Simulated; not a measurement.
# Te4Cr4Mn2, r2SCAN: a self-consistent calculation at fixed positions

Program: an electronic-structure code (development build), plane waves with its own PAW datasets. The cell is a known structure type with other elements put in, at an estimated volume. It was generated, and needn't be a real material.

## Input

Lengths are in Å, energies in eV and positions fractional. Keys for the starting density, mixing and convergence are left out.

```yaml
crystal:
  lattice:
    - [0.0, 0.0, 6.074453]
    - [6.60916, 0.0, 0.0]
    - [3.30458, 6.233097, -3.037226]
  atoms:
    - { symbol: Te, position: [0.8911, 0.31, 0.7822] }
    - { symbol: Te, position: [0.1089, 0.69, 0.2178] }
    - { symbol: Te, position: [0.6089, 0.0922, 0.2178] }
    - { symbol: Te, position: [0.3911, 0.9078, 0.7822] }
    - { symbol: Cr, position: [0.1445, 0.1835, 0.289] }
    - { symbol: Cr, position: [0.8555, 0.8165, 0.711] }
    - { symbol: Cr, position: [0.3555, 0.4725, 0.711] }
    - { symbol: Cr, position: [0.6445, 0.5275, 0.289] }
    - { symbol: Mn, position: [0.25, 0.0, 0.0] }
    - { symbol: Mn, position: [0.75, 0.0, 0.0] }
kpoints:
  mp_grid: { grid: [4, 3, 3], shift: [0.5, 0.0, 0.0] }
magnetization:
  spin_polarized: false
scf:
  occupations: { method: fermi_dirac, width: 0.0123 }
  lower_state_search: "off"
hamiltonian:
  pseudopotentials: { kind: paw }
  xc: r2scan
basis:
  ecutwfc: 500
```

## Result

- Free energy: -49299.6929 eV per cell, -4929.9693 eV per atom (its zero depends on the PAW datasets)
- Energy extrapolated to zero smearing: -49299.6879 eV per cell
- Valence electrons: 150
- k-points at the start of the run: 12
- Spin: not polarised

Electrons near each atom are the smooth valence density's integral over a sphere (radii in Å: Te 1.40, Cr 1.40, Mn 1.40). The spheres may overlap, only waves up to 11 Å⁻¹ are summed, and the values aren't ionic charges.

| Atom | Electrons |
|---|---|
| Te 1 | 14.19 |
| Te 2 | 14.19 |
| Te 3 | 14.19 |
| Te 4 | 14.19 |
| Cr 5 | 12.65 |
| Cr 6 | 12.65 |
| Cr 7 | 12.65 |
| Cr 8 | 12.65 |
| Mn 9 | 14.97 |
| Mn 10 | 14.97 |

Long-wave Fourier components of the smooth valence density, as its integral over the cell times exp(-iG·r), in electrons:

| h k l | d, Å | Re | Im |
|---|---|---|---|
| 0 0 1 | 6.233 | 26.3 | 0.00 |
| 0 1 0 | 5.839 | 25.4 | 0.00 |
| 0 1 1 | 5.839 | 25.4 | 0.00 |
| 1 1 1 | 3.634 | 4.93 | 0.00 |
| 1 1 -1 | 3.634 | -4.93 | 0.00 |
| 1 -1 0 | 3.634 | -4.93 | 0.00 |
| 1 -1 -2 | 3.634 | 4.93 | 0.00 |
| 0 1 2 | 3.518 | 34.4 | 0.00 |
| 0 1 -1 | 3.518 | 34.4 | 0.00 |
| 0 2 1 | 3.305 | -32.9 | 0.00 |
| 0 0 2 | 3.116 | -47.8 | 0.00 |
| 2 0 -1 | 3.037 | 54.0 | 0.00 |
| 0 2 0 | 2.920 | 19.5 | 0.00 |
| 0 2 2 | 2.920 | 19.5 | 0.00 |

This state isn't known to be the ground state.
